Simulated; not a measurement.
# Lu2GaTaO6, r2SCAN: a self-consistent calculation at fixed positions

Program: an electronic-structure code (development build), plane waves with its own PAW datasets. The cell is a known structure type with other elements put in, at an estimated volume. It was generated, and needn't be a real material.

## Input

Lengths are in Å, energies in eV and positions fractional. Keys for the starting density, mixing and convergence are left out.

```yaml
crystal:
  lattice:
    - [0.0, 5.4016, 0.0]
    - [5.4016, 0.0, 0.0]
    - [2.7008, 2.7008, -3.824397]
  atoms:
    - { symbol: Lu, position: [0.75, 0.25, 0.5] }
    - { symbol: Lu, position: [0.25, 0.75, 0.5] }
    - { symbol: Ga, position: [0.0, 0.0, 0.0] }
    - { symbol: Ta, position: [0.5, 0.5, 0.0] }
    - { symbol: O, position: [0.2499, 0.2499, 0.5002] }
    - { symbol: O, position: [0.7501, 0.7501, 0.4998] }
    - { symbol: O, position: [0.2327, 0.2671, 0.0] }
    - { symbol: O, position: [0.2671, 0.7673, 0.0] }
    - { symbol: O, position: [0.7673, 0.7329, 0.0] }
    - { symbol: O, position: [0.7329, 0.2327, 0.0] }
kpoints:
  mp_grid: { grid: [4, 4, 5], shift: [0.5, 0.5, 0.5] }
magnetization:
  spin_polarized: false
scf:
  occupations: { method: cold, width: 0.0157 }
  lower_state_search: "off"
hamiltonian:
  pseudopotentials: { kind: paw }
  xc: r2scan
basis:
  ecutwfc: 500
```

## Result

- Free energy: -46641.8729 eV per cell, -4664.1873 eV per atom (its zero depends on the PAW datasets)
- Energy extrapolated to zero smearing: -46641.8730 eV per cell
- Valence electrons: 112
- k-points at the start of the run: 40
- Spin: not polarised

Electrons near each atom are the smooth valence density's integral over a sphere (radii in Å: Lu 1.40, Ga 1.40, Ta 1.40, O 0.95). The spheres may overlap, only waves up to 11 Å⁻¹ are summed, and the values aren't ionic charges.

| Atom | Electrons |
|---|---|
| Lu 1 | 22.74 |
| Lu 2 | 22.74 |
| Ga 3 | 13.58 |
| Ta 4 | 12.80 |
| O 5 | 5.86 |
| O 6 | 5.86 |
| O 7 | 5.86 |
| O 8 | 5.86 |
| O 9 | 5.86 |
| O 10 | 5.86 |

Long-wave Fourier components of the smooth valence density, as its integral over the cell times exp(-iG·r), in electrons:

| h k l | d, Å | Re | Im |
|---|---|---|---|
| 0 1 0 | 4.412 | 1.52 | 0.00 |
| 0 1 1 | 4.412 | 1.52 | 0.00 |
| 1 0 0 | 4.412 | 1.52 | 0.00 |
| 1 0 1 | 4.412 | 1.52 | 0.00 |
| 0 0 1 | 3.824 | -10.2 | 0.00 |
| 1 1 1 | 3.820 | -10.4 | 0.00 |
| 1 -1 0 | 3.820 | -10.4 | 0.00 |
| 1 1 0 | 2.703 | 37.9 | 0.00 |
| 1 1 2 | 2.703 | 37.9 | 0.00 |
| 1 -1 1 | 2.703 | 37.9 | 0.00 |
| 1 -1 -1 | 2.703 | 37.9 | 0.00 |
| 0 2 1 | 2.701 | 38.4 | 0.00 |
| 2 0 1 | 2.701 | 38.4 | 0.00 |
| 0 1 2 | 2.306 | 3.17 | 0.00 |

This state isn't known to be the ground state.
